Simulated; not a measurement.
# Au4Nd2B4, PBE: a self-consistent calculation at fixed positions

Program: an electronic-structure code (development build), plane waves with its own PAW datasets. The cell is a known structure type with other elements put in, at an estimated volume. It was generated, and needn't be a real material.

## Input

Lengths are in Å, energies in eV and positions fractional. Keys for the starting density, mixing and convergence are left out.

```yaml
crystal:
  lattice:
    - [3.97391743, 3.97391743, 0.0]
    - [-3.97391743, 3.97391743, 0.0]
    - [1.98695921, 1.98695921, -4.6158444]
  atoms:
    - { symbol: Au, position: [0.0, 0.75, 0.5] }
    - { symbol: Au, position: [0.5, 0.25, 0.5] }
    - { symbol: Au, position: [0.0, 0.25, 0.5] }
    - { symbol: Au, position: [0.5, 0.75, 0.5] }
    - { symbol: Nd, position: [0.0, 0.0, 0.0], spin: 3.0 }
    - { symbol: Nd, position: [0.5, 0.5, 0.0], spin: -3.0 }
    - { symbol: B, position: [0.39, 0.0, 0.22] }
    - { symbol: B, position: [0.89, 0.5, 0.22] }
    - { symbol: B, position: [0.11, 0.5, 0.78] }
    - { symbol: B, position: [0.61, 0.0, 0.78] }
kpoints:
  mp_grid: { grid: [4, 3, 4], shift: [0.0, 0.5, 0.0] }
magnetization:
  spin_polarized: true
scf:
  occupations: { method: fermi_dirac }
hamiltonian:
  pseudopotentials: { kind: paw }
  xc: pbe
basis:
  ecutwfc: 420
```

## Result

- Free energy: -67882.2228 eV per cell, -6788.2223 eV per atom (its zero depends on the PAW datasets)
- Energy extrapolated to zero smearing: -67882.0123 eV per cell
- Valence electrons: 116
- k-points at the start of the run: 14
- Spin: collinear
- Total spin moment of the cell: about 0.0 μB

Electrons near each atom are the smooth valence density's integral over a sphere (radii in Å: Au 1.40, Nd 1.40, B 1.15). The spheres may overlap, only waves up to 11 Å⁻¹ are summed, and the values aren't ionic charges. The spin moments are the program's own, from other spheres that don't overlap.

| Atom | Electrons | Spin moment, μB |
|---|---|---|
| Au 1 | 18.17 | 0.00 |
| Au 2 | 18.17 | 0.00 |
| Au 3 | 18.17 | 0.00 |
| Au 4 | 18.17 | 0.00 |
| Nd 5 | 11.65 | 3.12 |
| Nd 6 | 11.65 | -3.12 |
| B 7 | 2.66 | 0.00 |
| B 8 | 2.66 | 0.00 |
| B 9 | 2.66 | 0.00 |
| B 10 | 2.66 | 0.00 |

Long-wave Fourier components of the smooth valence density, as its integral over the cell times exp(-iG·r), in electrons:

| h k l | d, Å | Re | Im |
|---|---|---|---|
| 0 0 1 | 4.616 | -39.7 | 0.00 |
| 1 1 0 | 3.650 | 10.9 | 0.00 |
| 1 1 1 | 3.650 | 10.9 | 0.00 |
| 1 -1 0 | 3.650 | 10.9 | 0.00 |
| 1 -1 1 | 3.650 | 10.9 | 0.00 |
| 0 2 0 | 2.810 | -27.2 | 0.00 |
| 2 0 1 | 2.810 | -27.2 | 0.00 |
| 1 1 2 | 2.433 | 11.1 | 0.00 |
| 1 -1 2 | 2.433 | 11.1 | 0.00 |
| 1 1 -1 | 2.433 | 11.1 | 0.00 |
| 1 -1 -1 | 2.433 | 11.1 | 0.00 |
| 0 2 1 | 2.400 | 46.8 | 0.00 |
| 0 2 -1 | 2.400 | 46.8 | 0.00 |
| 2 0 0 | 2.400 | 46.8 | 0.00 |

This state isn't known to be the ground state. An open f shell has many self-consistent states, and a run often ends in a higher one.
